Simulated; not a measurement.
# Au2Br6Cs2, r2SCAN: a self-consistent calculation at fixed positions

Program: an electronic-structure code (development build), plane waves with its own PAW datasets. The cell is a slab in vacuum. It was generated, and needn't be a real material.

## Input

Lengths are in Å, energies in eV and positions fractional. Keys for the starting density, mixing and convergence are left out.

```yaml
crystal:
  lattice:
    - [11.163434, 0.0, 0.0]
    - [-5.58173, -12.558147, 0.0]
    - [0.0, 0.0, 15.99843372]
  atoms:
    - { symbol: Au, position: [0.916649, 0.125514, 0.46869104] }
    - { symbol: Au, position: [0.40753, 0.120271, 0.47535258] }
    - { symbol: Br, position: [0.005868, 0.291863, 0.53555717] }
    - { symbol: Br, position: [0.139795, 0.107427, 0.46105102] }
    - { symbol: Br, position: [0.525537, 0.328361, 0.55767153] }
    - { symbol: Br, position: [0.697871, 0.118376, 0.46812668] }
    - { symbol: Br, position: [0.652231, 0.624052, 0.44232847] }
    - { symbol: Br, position: [0.165014, 0.617697, 0.49749136] }
    - { symbol: Cs, position: [0.510516, 0.817068, 0.54165059] }
    - { symbol: Cs, position: [0.016389, 0.840897, 0.55262514] }
kpoints:
  mp_grid: { grid: [2, 2, 1], shift: [0.0, 0.5, 0.0] }
magnetization:
  spin_polarized: false
scf:
  occupations: { method: fermi_dirac }
hamiltonian:
  pseudopotentials: { kind: paw }
  xc: r2scan
basis:
  ecutwfc: 500
```

## Result

- Free energy: -54458.3700 eV per cell, -5445.8370 eV per atom (its zero depends on the PAW datasets)
- Energy extrapolated to zero smearing: -54458.1769 eV per cell
- Valence electrons: 98
- k-points at the start of the run: 2
- Spin: not polarised

Electrons near each atom are the smooth valence density's integral over a sphere (radii in Å: Au 1.40, Br 1.40, Cs 1.40). The spheres may overlap, only waves up to 11 Å⁻¹ are summed, and the values aren't ionic charges.

| Atom | Electrons |
|---|---|
| Au 1 | 17.83 |
| Au 2 | 17.52 |
| Br 3 | 6.07 |
| Br 4 | 6.03 |
| Br 5 | 5.86 |
| Br 6 | 6.08 |
| Br 7 | 5.93 |
| Br 8 | 5.96 |
| Cs 9 | 6.66 |
| Cs 10 | 6.66 |

Long-wave Fourier components of the smooth valence density, as its integral over the cell times exp(-iG·r), in electrons:

| h k l | d, Å | Re | Im |
|---|---|---|---|
| 0 0 1 | 15.998 | -92.5 | -3.47 |
| 0 1 0 | 12.558 | 28.9 | -23.5 |
| 1 -1 0 | 10.201 | 2.74 | 2.92 |
| 1 0 0 | 10.201 | 2.11 | 0.46 |
| 0 1 1 | 9.878 | -32.7 | 18.6 |
| 0 1 -1 | 9.878 | -23.2 | 27.1 |
| 1 -1 1 | 8.601 | -0.21 | -5.15 |
| 1 -1 -1 | 8.601 | -3.67 | -1.07 |
| 1 0 1 | 8.601 | -0.32 | -0.41 |
| 1 0 -1 | 8.601 | -4.09 | 0.37 |
| 0 0 2 | 7.999 | 77.9 | 6.94 |
| 0 1 2 | 6.747 | 34.1 | -12.9 |
| 0 1 -2 | 6.747 | 16.1 | -29.0 |
| 1 -2 0 | 6.698 | 0.27 | 0.89 |

This state isn't known to be the ground state.
